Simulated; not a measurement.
# Zr4O8, PBEsol: a self-consistent calculation at fixed positions

Program: an electronic-structure code (development build), plane waves with its own PAW datasets. The cell matches entry 2108450 of the Crystallography Open Database, at 0.974 times its volume per atom.

## Input

Lengths are in Å, energies in eV and positions fractional. Keys for the starting density, mixing and convergence are left out.

```yaml
crystal:
  lattice:
    - [5.10222229, 0.0, 0.0]
    - [0.0, 5.16316388, 0.0]
    - [-0.84308145, 0.0, 5.20213953]
  atoms:
    - { symbol: Zr, position: [0.2751, 0.0402, 0.2097] }
    - { symbol: Zr, position: [0.7249, 0.5402, 0.2903] }
    - { symbol: Zr, position: [0.7249, 0.9598, 0.7903] }
    - { symbol: Zr, position: [0.2751, 0.4598, 0.7097] }
    - { symbol: O, position: [0.0693, 0.332, 0.3441] }
    - { symbol: O, position: [0.9307, 0.832, 0.1559] }
    - { symbol: O, position: [0.9307, 0.668, 0.6559] }
    - { symbol: O, position: [0.0693, 0.168, 0.8441] }
    - { symbol: O, position: [0.4501, 0.7557, 0.478] }
    - { symbol: O, position: [0.5499, 0.2557, 0.022] }
    - { symbol: O, position: [0.5499, 0.2443, 0.522] }
    - { symbol: O, position: [0.4501, 0.7443, 0.978] }
kpoints:
  mp_grid: { grid: [4, 4, 4], shift: [0.0, 0.0, 0.5] }
magnetization:
  spin_polarized: false
scf:
  occupations: { method: fermi_dirac }
  lower_state_search: "off"
hamiltonian:
  pseudopotentials: { kind: paw }
  xc: pbesol
basis:
  ecutwfc: 420
```

## Result

- Free energy: -21023.0331 eV per cell, -1751.9194 eV per atom (its zero depends on the PAW datasets)
- Energy extrapolated to zero smearing: -21023.0331 eV per cell
- Valence electrons: 96
- k-points at the start of the run: 24
- Spin: not polarised

Electrons near each atom are the smooth valence density's integral over a sphere (radii in Å: Zr 1.40, O 0.95). The spheres may overlap, only waves up to 11 Å⁻¹ are summed, and the values aren't ionic charges.

| Atom | Electrons |
|---|---|
| Zr 1 | 10.46 |
| Zr 2 | 10.46 |
| Zr 3 | 10.46 |
| Zr 4 | 10.46 |
| O 5 | 5.80 |
| O 6 | 5.80 |
| O 7 | 5.80 |
| O 8 | 5.80 |
| O 9 | 5.78 |
| O 10 | 5.78 |
| O 11 | 5.78 |
| O 12 | 5.78 |

Long-wave Fourier components of the smooth valence density, as its integral over the cell times exp(-iG·r), in electrons:

| h k l | d, Å | Re | Im |
|---|---|---|---|
| 1 0 0 | 5.037 | -6.42 | 0.00 |
| 0 1 1 | 3.665 | 11.8 | 0.00 |
| 0 1 -1 | 3.665 | 11.8 | 0.00 |
| 1 1 0 | 3.605 | -8.10 | 0.00 |
| 1 -1 0 | 3.605 | 8.10 | 0.00 |
| 1 1 -1 | 3.136 | 23.9 | 0.00 |
| 1 -1 -1 | 3.136 | 23.9 | 0.00 |
| 1 1 1 | 2.816 | -13.1 | 0.00 |
| 1 -1 1 | 2.816 | -13.1 | 0.00 |
| 0 0 2 | 2.601 | -7.80 | 0.00 |
| 0 2 0 | 2.582 | -7.60 | 0.00 |
| 2 0 0 | 2.518 | 5.23 | 0.00 |
| 1 0 -2 | 2.478 | -15.8 | 0.00 |
| 0 1 2 | 2.323 | 5.79 | 0.00 |

This state isn't known to be the ground state.
